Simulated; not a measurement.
# Sr2H2I2, r2SCAN: a self-consistent calculation at fixed positions

Program: an electronic-structure code (development build), plane waves with its own PAW datasets. The cell is a known structure type with other elements put in, at an estimated volume, with no exact symmetry. It was generated, and needn't be a real material.

## Input

Lengths are in Å, energies in eV and positions fractional. Keys for the starting density, mixing and convergence are left out.

```yaml
crystal:
  lattice:
    - [4.35047675, -0.04187484, -0.01072527]
    - [-0.04187484, 4.38198037, -0.01792499]
    - [-0.02073347, -0.03465319, 8.48356175]
  atoms:
    - { symbol: Sr, position: [0.99749, 0.51974, 0.189768] }
    - { symbol: Sr, position: [0.473326, 0.016227, 0.79421] }
    - { symbol: H, position: [0.056808, 0.028021, 0.966491] }
    - { symbol: H, position: [0.499286, 0.485342, 0.996325] }
    - { symbol: I, position: [0.981959, 0.439471, 0.696787] }
    - { symbol: I, position: [0.504101, 0.952291, 0.282435] }
kpoints:
  mp_grid: { grid: [4, 4, 2], shift: [0.0, 0.5, 0.0] }
magnetization:
  spin_polarized: false
scf:
  occupations: { method: fermi_dirac }
  lower_state_search: "off"
hamiltonian:
  pseudopotentials: { kind: paw }
  xc: r2scan
basis:
  ecutwfc: 500
```

## Result

- Free energy: -22204.5584 eV per cell, -3700.7597 eV per atom (its zero depends on the PAW datasets)
- Energy extrapolated to zero smearing: -22204.5584 eV per cell
- Valence electrons: 56
- k-points at the start of the run: 16
- Spin: not polarised

Electrons near each atom are the smooth valence density's integral over a sphere (radii in Å: Sr 1.40, H 0.66, I 1.40). The spheres may overlap, only waves up to 11 Å⁻¹ are summed, and the values aren't ionic charges.

| Atom | Electrons |
|---|---|
| Sr 1 | 8.01 |
| Sr 2 | 8.04 |
| H 3 | 0.63 |
| H 4 | 0.62 |
| I 5 | 15.23 |
| I 6 | 15.23 |

Long-wave Fourier components of the smooth valence density, as its integral over the cell times exp(-iG·r), in electrons:

| h k l | d, Å | Re | Im |
|---|---|---|---|
| 0 0 1 | 8.483 | -0.63 | 0.01 |
| 0 1 0 | 4.381 | 0.37 | -1.12 |
| 1 0 0 | 4.350 | -0.06 | 0.48 |
| 0 0 2 | 4.242 | -29.9 | -3.44 |
| 0 1 -1 | 3.906 | -8.45 | 11.6 |
| 0 1 1 | 3.880 | 10.0 | -10.3 |
| 1 0 -1 | 3.879 | -1.13 | -13.7 |
| 1 0 1 | 3.863 | -0.90 | 11.4 |
| 1 -1 0 | 3.117 | -27.7 | 3.93 |
| 0 1 -2 | 3.060 | 0.70 | -15.9 |
| 1 1 0 | 3.058 | -26.8 | -7.81 |
| 1 0 -2 | 3.045 | 0.65 | 15.0 |
| 0 1 2 | 3.035 | -5.09 | 15.8 |
| 1 0 2 | 3.029 | 3.04 | -16.6 |

This state isn't known to be the ground state.
